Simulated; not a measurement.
# Sb2TeSe2, BLYP: a self-consistent calculation at fixed positions

Program: an electronic-structure code (development build), plane waves with its own PAW datasets. The cell is strained, with displaced atoms. It was generated, and needn't be a real material.

## Input

Lengths are in Å, energies in eV and positions fractional. Keys for the starting density, mixing and convergence are left out.

```yaml
crystal:
  lattice:
    - [1.990591, 3.658262, 0.019779]
    - [-2.105522, 3.724618, 0.053492]
    - [-0.042298, -2.359814, 9.873029]
  atoms:
    - { symbol: Sb, position: [0.374388, 0.376884, 0.167651] }
    - { symbol: Sb, position: [0.618707, 0.609435, 0.802254] }
    - { symbol: Te, position: [0.204647, 0.145024, 0.640995] }
    - { symbol: Se, position: [0.718223, 0.771276, 0.335373] }
    - { symbol: Se, position: [0.031547, 0.964903, 0.969812] }
kpoints:
  mp_grid: { grid: [5, 5, 2], shift: [0.0, 0.0, 0.0] }
magnetization:
  spin_polarized: false
scf:
  occupations: { method: fermi_dirac }
  lower_state_search: "off"
hamiltonian:
  pseudopotentials: { kind: paw }
  xc: blyp
basis:
  ecutwfc: 420
```

## Result

- Free energy: -30960.0778 eV per cell, -6192.0156 eV per atom (its zero depends on the PAW datasets)
- Energy extrapolated to zero smearing: -30960.0649 eV per cell
- Valence electrons: 78
- k-points at the start of the run: 26
- Spin: not polarised

Electrons near each atom are the smooth valence density's integral over a sphere (radii in Å: Sb 1.40, Te 1.40, Se 1.40). The spheres may overlap, only waves up to 11 Å⁻¹ are summed, and the values aren't ionic charges.

| Atom | Electrons |
|---|---|
| Sb 1 | 12.83 |
| Sb 2 | 13.08 |
| Te 3 | 14.19 |
| Se 4 | 14.82 |
| Se 5 | 14.99 |

Long-wave Fourier components of the smooth valence density, as the integral over the cell of the density times exp(-iG·r), in electrons:

| h k l | d, Å | Re | Im |
|---|---|---|---|
| 0 0 1 | 9.895 | 9.17 | 2.47 |
| 0 0 2 | 4.947 | -11.8 | 1.61 |
| 1 1 -1 | 3.652 | -1.73 | -1.02 |
| 0 1 0 | 3.612 | 5.06 | 5.41 |
| 1 1 0 | 3.597 | -4.82 | -9.22 |
| 1 0 0 | 3.507 | -1.92 | -1.18 |
| 0 1 -1 | 3.506 | -3.75 | -4.28 |
| 1 0 -1 | 3.440 | -0.90 | -8.71 |
| 0 0 3 | 3.298 | 12.9 | 5.41 |
| 0 1 1 | 3.291 | 4.78 | 4.97 |
| 1 1 -2 | 3.278 | 9.93 | 4.15 |
| 1 0 1 | 3.185 | 10.5 | 2.34 |
| 1 1 1 | 3.162 | 43.0 | 15.7 |
| 0 1 -2 | 3.064 | 43.7 | -3.55 |

This state isn't known to be the ground state.
